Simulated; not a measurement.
# Co2Sb2, PBE: a self-consistent calculation at fixed positions

Program: an electronic-structure code (development build), plane waves with its own PAW datasets. The cell is a known structure type with other elements put in, at an estimated volume, with no exact symmetry. It was generated, and needn't be a real material.

## Input

Lengths are in Å, energies in eV and positions fractional. Keys for the starting density, mixing and convergence are left out.

```yaml
crystal:
  lattice:
    - [1.923816, 3.326431, -0.001873]
    - [-1.949237, 3.341108, -0.007168]
    - [0.007564, -0.007457, 5.544734]
  atoms:
    - { symbol: Co, position: [0.023422, 0.984024, 0.997541], spin: 2.98, spin_axis: [0.0, 0.0, 1.0] }
    - { symbol: Co, position: [0.03157, 0.953645, 0.520361], spin: 2.98, spin_axis: [0.98489, 0.0, 0.17316] }
    - { symbol: Sb, position: [0.313539, 0.318684, 0.244729] }
    - { symbol: Sb, position: [0.654105, 0.670522, 0.739188] }
kpoints:
  mp_grid: { grid: [5, 5, 3], shift: [0.0, 0.0, 0.0] }
magnetization:
  noncollinear: true
  spin_orbit: false
scf:
  occupations: { method: gaussian, width: 0.0285 }
hamiltonian:
  pseudopotentials: { kind: paw }
  xc: pbe
basis:
  ecutwfc: 420
```

## Result

The moments were held by a constraint that the input above leaves out: spin_locking {"lock_directions": true}.

- Free energy: -23221.4035 eV per cell, -5805.3509 eV per atom (its zero depends on the PAW datasets)
- Energy extrapolated to zero smearing: -23221.4021 eV per cell
- Valence electrons: 64
- k-points at the start of the run: 38
- Spin: spinor wavefunctions, with every site's spin moment under 0.01 μB

Electrons near each atom are the smooth valence density's integral over a sphere (radii in Å: Co 1.39, Sb 1.40). The spheres may overlap, only waves up to 11 Å⁻¹ are summed, and the values aren't ionic charges.

| Atom | Electrons |
|---|---|
| Co 1 | 16.84 |
| Co 2 | 16.91 |
| Sb 3 | 13.18 |
| Sb 4 | 13.27 |

Long-wave Fourier components of the smooth valence density, as the integral over the cell of the density times exp(-iG·r), in electrons:

| h k l | d, Å | Re | Im |
|---|---|---|---|
| 0 0 1 | 5.545 | -0.31 | 2.20 |
| 0 1 0 | 3.360 | 17.3 | 4.90 |
| 1 0 0 | 3.338 | 17.0 | -5.55 |
| 1 1 0 | 3.334 | 15.7 | -0.89 |
| 0 1 -1 | 2.878 | 16.4 | -4.28 |
| 0 1 1 | 2.869 | -14.9 | -1.87 |
| 1 0 1 | 2.861 | -14.0 | 0.11 |
| 1 1 -1 | 2.860 | -13.5 | -4.66 |
| 1 0 -1 | 2.858 | 14.9 | -0.37 |
| 1 1 1 | 2.854 | 13.8 | 2.65 |
| 0 0 2 | 2.772 | 7.40 | -4.41 |
| 0 1 -2 | 2.142 | 24.0 | 5.66 |
| 0 1 2 | 2.135 | 26.1 | 2.47 |
| 1 1 -2 | 2.134 | 27.1 | 2.92 |
